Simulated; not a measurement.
# PrSn3, r2SCAN: a self-consistent calculation at fixed positions

Program: an electronic-structure code (development build), plane waves with its own PAW datasets. The cell is strained, with displaced atoms. It was generated, and needn't be a real material.

## Input

Lengths are in Å, energies in eV and positions fractional. Keys for the starting density, mixing and convergence are left out.

```yaml
crystal:
  lattice:
    - [4.713262, 0.040798, 0.031614]
    - [0.040798, 4.779861, -0.125499]
    - [0.031614, -0.125499, 4.614856]
  atoms:
    - { symbol: Pr, position: [0.007411, 0.019205, 0.987189] }
    - { symbol: Sn, position: [0.010007, 0.484658, 0.526901] }
    - { symbol: Sn, position: [0.523871, 0.00582, 0.509173] }
    - { symbol: Sn, position: [0.529397, 0.468957, 0.985006] }
kpoints:
  mp_grid: { grid: [4, 4, 4], shift: [0.5, 0.0, 0.0] }
magnetization:
  spin_polarized: false
scf:
  occupations: { method: cold, width: 0.0266 }
  lower_state_search: standard
hamiltonian:
  pseudopotentials: { kind: paw }
  xc: r2scan
basis:
  ecutwfc: 500
```

## Result

- Free energy: -25065.2297 eV per cell, -6266.3074 eV per atom (its zero depends on the PAW datasets)
- Energy extrapolated to zero smearing: -25065.2296 eV per cell
- Valence electrons: 55
- k-points at the start of the run: 32
- Spin: not polarised

Electrons near each atom are the smooth valence density's integral over a sphere (radii in Å: Pr 1.40, Sn 1.40). The spheres may overlap, only waves up to 11 Å⁻¹ are summed, and the values aren't ionic charges.

| Atom | Electrons |
|---|---|
| Pr 1 | 10.47 |
| Sn 2 | 12.27 |
| Sn 3 | 12.26 |
| Sn 4 | 12.27 |

Long-wave Fourier components of the smooth valence density, as its integral over the cell times exp(-iG·r), in electrons:

| h k l | d, Å | Re | Im |
|---|---|---|---|
| 0 1 0 | 4.774 | -1.81 | -4.69 |
| 1 0 0 | 4.712 | -1.74 | 2.55 |
| 0 0 1 | 4.610 | -1.97 | 4.17 |
| 0 1 -1 | 3.409 | -2.92 | -0.12 |
| 1 1 0 | 3.384 | -2.46 | 0.36 |
| 1 -1 0 | 3.324 | -3.07 | -0.33 |
| 1 0 1 | 3.319 | -2.49 | 1.29 |
| 1 0 -1 | 3.272 | -2.31 | -0.12 |
| 0 1 1 | 3.231 | -2.28 | -2.54 |
| 1 1 -1 | 2.765 | 27.2 | -1.32 |
| 1 -1 1 | 2.759 | 26.6 | -5.04 |
| 1 1 1 | 2.692 | 26.4 | -2.41 |
| 1 -1 -1 | 2.638 | 25.3 | -3.63 |
| 0 2 0 | 2.387 | 22.4 | 2.32 |

This state isn't known to be the ground state.
